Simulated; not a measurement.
# Tl8Zr4S12, a composed functional: a self-consistent calculation at fixed positions

Program: an electronic-structure code (development build), plane waves with its own PAW datasets. The cell is a slab in vacuum. It was generated, and needn't be a real material.

## Input

Lengths are in Å, energies in eV and positions fractional. Keys for the starting density, mixing and convergence are left out.

```yaml
crystal:
  lattice:
    - [10.080369, 0.0, 0.0]
    - [-0.86726, 7.77768, 0.0]
    - [0.0, 0.0, 18.897196]
  atoms:
    - { symbol: Tl, position: [0.645906, 0.072542, 0.143023] }
    - { symbol: Tl, position: [0.644484, 0.09234, 0.330514] }
    - { symbol: Tl, position: [0.333031, 0.947645, 0.046003] }
    - { symbol: Tl, position: [0.330683, 0.96556, 0.237963] }
    - { symbol: Tl, position: [0.996916, 0.763347, 0.143138] }
    - { symbol: Tl, position: [0.983434, 0.774131, 0.33059] }
    - { symbol: Tl, position: [0.991061, 0.253001, 0.048974] }
    - { symbol: Tl, position: [0.994001, 0.270433, 0.232132] }
    - { symbol: Zr, position: [0.328003, 0.42358, 0.141011] }
    - { symbol: Zr, position: [0.32529, 0.434845, 0.331457] }
    - { symbol: Zr, position: [0.662894, 0.585328, 0.044553] }
    - { symbol: Zr, position: [0.66153, 0.615841, 0.236724] }
    - { symbol: S, position: [0.179339, 0.154181, 0.140633] }
    - { symbol: S, position: [0.177023, 0.158666, 0.327472] }
    - { symbol: S, position: [0.81113, 0.875046, 0.050176] }
    - { symbol: S, position: [0.789538, 0.889637, 0.23708] }
    - { symbol: S, position: [0.779304, 0.47604, 0.142234] }
    - { symbol: S, position: [0.778159, 0.478628, 0.326119] }
    - { symbol: S, position: [0.205978, 0.539827, 0.046993] }
    - { symbol: S, position: [0.210216, 0.567112, 0.237916] }
    - { symbol: S, position: [0.500419, 0.697583, 0.140898] }
    - { symbol: S, position: [0.504037, 0.710285, 0.337733] }
    - { symbol: S, position: [0.486261, 0.317545, 0.043876] }
    - { symbol: S, position: [0.475664, 0.331169, 0.233793] }
kpoints:
  mp_grid: { grid: [2, 3, 1], shift: [0.5, 0.0, 0.0] }
magnetization:
  spin_polarized: false
scf:
  occupations: { method: cold, width: 0.0462 }
  lower_state_search: "off"
hamiltonian:
  pseudopotentials: { kind: paw }
  xc: { exchange: rpbe, correlation: none }
basis:
  ecutwfc: 420
```

## Result

- Free energy: -117810.2964 eV per cell, -4908.7623 eV per atom (its zero depends on the PAW datasets)
- Energy extrapolated to zero smearing: -117810.2964 eV per cell
- Valence electrons: 224
- k-points at the start of the run: 3
- Spin: not polarised

Electrons near each atom are the smooth valence density's integral over a sphere (radii in Å: Tl 1.40, Zr 1.40, S 1.32). The spheres may overlap, only waves up to 11 Å⁻¹ are summed, and the values aren't ionic charges.

| Atom | Electrons |
|---|---|
| Tl 1 | 11.21 |
| Tl 2 | 11.14 |
| Tl 3 | 11.13 |
| Tl 4 | 11.21 |
| Tl 5 | 11.21 |
| Tl 6 | 11.16 |
| Tl 7 | 11.18 |
| Tl 8 | 11.23 |
| Zr 9 | 10.17 |
| Zr 10 | 9.94 |
| Zr 11 | 9.90 |
| Zr 12 | 10.18 |
| S 13 | 5.46 |
| S 14 | 5.31 |
| S 15 | 5.27 |
| S 16 | 5.47 |
| S 17 | 5.48 |
| S 18 | 5.33 |
| S 19 | 5.31 |
| S 20 | 5.45 |
| S 21 | 5.46 |
| S 22 | 5.29 |
| S 23 | 5.32 |
| S 24 | 5.50 |

Long-wave Fourier components of the smooth valence density, as the integral over the cell of the density times exp(-iG·r), in electrons:

| h k l | d, Å | Re | Im |
|---|---|---|---|
| 0 0 1 | 18.897 | 65.2 | -161 |
| 1 0 0 | 10.018 | -9.14 | -0.50 |
| 0 0 2 | 9.449 | -46.0 | -44.4 |
| 1 0 1 | 8.851 | -1.41 | 4.55 |
| 1 0 -1 | 8.851 | -1.92 | -8.17 |
| 0 1 0 | 7.778 | -7.05 | -0.95 |
| 0 1 1 | 7.192 | -2.31 | 2.05 |
| 0 1 -1 | 7.192 | -2.53 | -7.36 |
| 1 0 2 | 6.874 | 0.23 | -0.83 |
| 1 0 -2 | 6.874 | 3.04 | -1.01 |
| 1 -1 0 | 6.503 | 18.0 | 1.28 |
| 0 0 3 | 6.299 | 22.4 | -9.66 |
| 1 -1 1 | 6.149 | 5.74 | -11.7 |
| 1 -1 -1 | 6.149 | 4.04 | 14.3 |

This state isn't known to be the ground state.
